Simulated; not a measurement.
# Si2Tb, r2SCAN +U: a self-consistent calculation at fixed positions

Program: an electronic-structure code (development build), plane waves with its own PAW datasets. The cell is strained, with displaced atoms. It was generated, and needn't be a real material.

## Input

Lengths are in Å, energies in eV and positions fractional. Keys for the starting density, mixing and convergence are left out.

```yaml
crystal:
  lattice:
    - [3.912367, 0.075342, 0.061755]
    - [-1.890935, 3.336563, -0.083562]
    - [0.066555, -0.065563, 4.062082]
  atoms:
    - { symbol: Si, position: [0.261877, 0.66038, 0.542093] }
    - { symbol: Si, position: [0.651232, 0.334095, 0.499577] }
    - { symbol: Tb, position: [0.99156, 0.039288, 0.005073], spin: 6.0 }
kpoints:
  mp_grid: { grid: [5, 5, 5], shift: [0.0, 0.5, 0.5] }
magnetization:
  spin_polarized: true
scf:
  occupations: { method: fermi_dirac }
hamiltonian:
  pseudopotentials: { kind: paw }
  xc: r2scan
  hubbard: { projectors: atomic, sites: [{ species: Tb, l: f, u_eff: 2.61 }] }
basis:
  ecutwfc: 500
```

## Result

- Free energy: -11236.1569 eV per cell, -3745.3856 eV per atom (its zero depends on the PAW datasets)
- Energy extrapolated to zero smearing: -11236.1344 eV per cell
- Valence electrons: 27
- k-points at the start of the run: 63
- Spin: collinear
- Total spin moment of the cell: about 6.0 μB

Electrons near each atom are the smooth valence density's integral over a sphere (radii in Å: Si 1.40, Tb 1.40). The spheres may overlap, only waves up to 11 Å⁻¹ are summed, and the values aren't ionic charges. The spin moments are the program's own, from other spheres that don't overlap.

| Atom | Electrons | Spin moment, μB |
|---|---|---|
| Si 1 | 3.92 | -0.02 |
| Si 2 | 3.89 | -0.02 |
| Tb 3 | 16.85 | 6.03 |

Eigenvalues of the Hubbard occupation matrices (spin up; spin down):

- Tb 3 4f: 1.00 1.00 1.00 1.00 1.00 1.00 1.00; 0.00 0.01 0.01 0.01 0.02 0.04 0.99

Long-wave Fourier components of the smooth valence density, as its integral over the cell times exp(-iG·r), in electrons:

| h k l | d, Å | Re | Im |
|---|---|---|---|
| 0 0 1 | 4.059 | 10.0 | 0.09 |
| 1 0 0 | 3.441 | 11.7 | 0.38 |
| 0 1 0 | 3.371 | 10.6 | -3.11 |
| 1 -1 0 | 3.325 | 10.0 | 3.20 |
| 1 0 1 | 2.641 | 10.9 | 0.31 |
| 0 1 -1 | 2.636 | 10.9 | -2.06 |
| 1 -1 1 | 2.630 | 10.6 | 2.80 |
| 1 0 -1 | 2.609 | 10.3 | 0.94 |
| 0 1 1 | 2.553 | 10.0 | -2.78 |
| 1 -1 -1 | 2.518 | 10.0 | 3.51 |
| 0 0 2 | 2.030 | 7.70 | -0.52 |
| 1 1 0 | 1.982 | 7.34 | -1.43 |
| 2 -1 0 | 1.954 | 6.81 | 2.50 |
| 1 -2 0 | 1.916 | 5.94 | 3.66 |

This state isn't known to be the ground state. An open f shell has many self-consistent states, and a run often ends in a higher one.
